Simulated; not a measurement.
# S2Ag2Cu2, PBE with spin-orbit coupling: a self-consistent calculation at fixed positions

Program: an electronic-structure code (development build), plane waves with its own PAW datasets. The cell is strained, with displaced atoms. It was generated, and needn't be a real material.

## Input

Lengths are in Å, energies in eV and positions fractional. Keys for the starting density, mixing and convergence are left out.

```yaml
crystal:
  lattice:
    - [2.003528, 3.30787, -0.012903]
    - [2.02443, -3.320613, -0.007468]
    - [0.04009, 0.00652, -7.930575]
  atoms:
    - { symbol: S, position: [0.781123, 0.20174, 0.765901] }
    - { symbol: S, position: [0.230252, 0.822276, 0.268115] }
    - { symbol: Ag, position: [0.001918, 0.028534, 0.010466] }
    - { symbol: Ag, position: [0.974747, 0.902264, 0.518995] }
    - { symbol: Cu, position: [0.463743, 0.570672, 0.760206], spin: 1, spin_axis: [0.00506, 0.00082, -0.99999] }
    - { symbol: Cu, position: [0.524818, 0.423981, 0.269093], spin: 1, spin_axis: [0.00506, 0.00082, -0.99999] }
kpoints:
  mp_grid: { grid: [5, 5, 3], shift: [0.5, 0.0, 0.0] }
magnetization:
  noncollinear: true
  spin_orbit: true
scf:
  occupations: { method: fermi_dirac }
hamiltonian:
  pseudopotentials: { kind: paw_fr }
  xc: pbe
basis:
  ecutwfc: 420
```

## Result

- Free energy: -30241.2691 eV per cell, -5040.2115 eV per atom (its zero depends on the PAW datasets)
- Energy extrapolated to zero smearing: -30241.2676 eV per cell
- Valence electrons: 88
- k-points at the start of the run: 75
- Spin: spinor wavefunctions, with every site's spin moment under 0.01 μB

Electrons near each atom are the smooth valence density's integral over a sphere (radii in Å: S 1.32, Ag 1.40, Cu 1.40). The spheres may overlap, only waves up to 11 Å⁻¹ are summed, and the values aren't ionic charges.

| Atom | Electrons |
|---|---|
| S 1 | 5.57 |
| S 2 | 5.67 |
| Ag 3 | 18.06 |
| Ag 4 | 18.15 |
| Cu 5 | 18.80 |
| Cu 6 | 18.83 |

Long-wave Fourier components of the smooth valence density, as the integral over the cell of the density times exp(-iG·r), in electrons:

| h k l | d, Å | Re | Im |
|---|---|---|---|
| 0 0 1 | 7.930 | -1.00 | 1.04 |
| 0 0 2 | 3.965 | -9.87 | 2.06 |
| 0 1 0 | 3.452 | -0.34 | 4.83 |
| 1 0 0 | 3.433 | -1.80 | 0.89 |
| 1 -1 0 | 3.314 | 44.3 | -3.43 |
| 0 1 1 | 3.174 | -6.13 | -9.44 |
| 1 0 1 | 3.161 | 0.89 | -1.11 |
| 0 1 -1 | 3.156 | 11.9 | -8.87 |
| 1 0 -1 | 3.139 | 1.21 | -3.10 |
| 1 -1 1 | 3.060 | -19.2 | 9.79 |
| 1 -1 -1 | 3.056 | 20.2 | 9.48 |
| 0 0 3 | 2.643 | 2.79 | 1.12 |
| 0 1 2 | 2.614 | 44.5 | -3.00 |
| 1 0 2 | 2.607 | 47.9 | -6.24 |

This state isn't known to be the ground state.
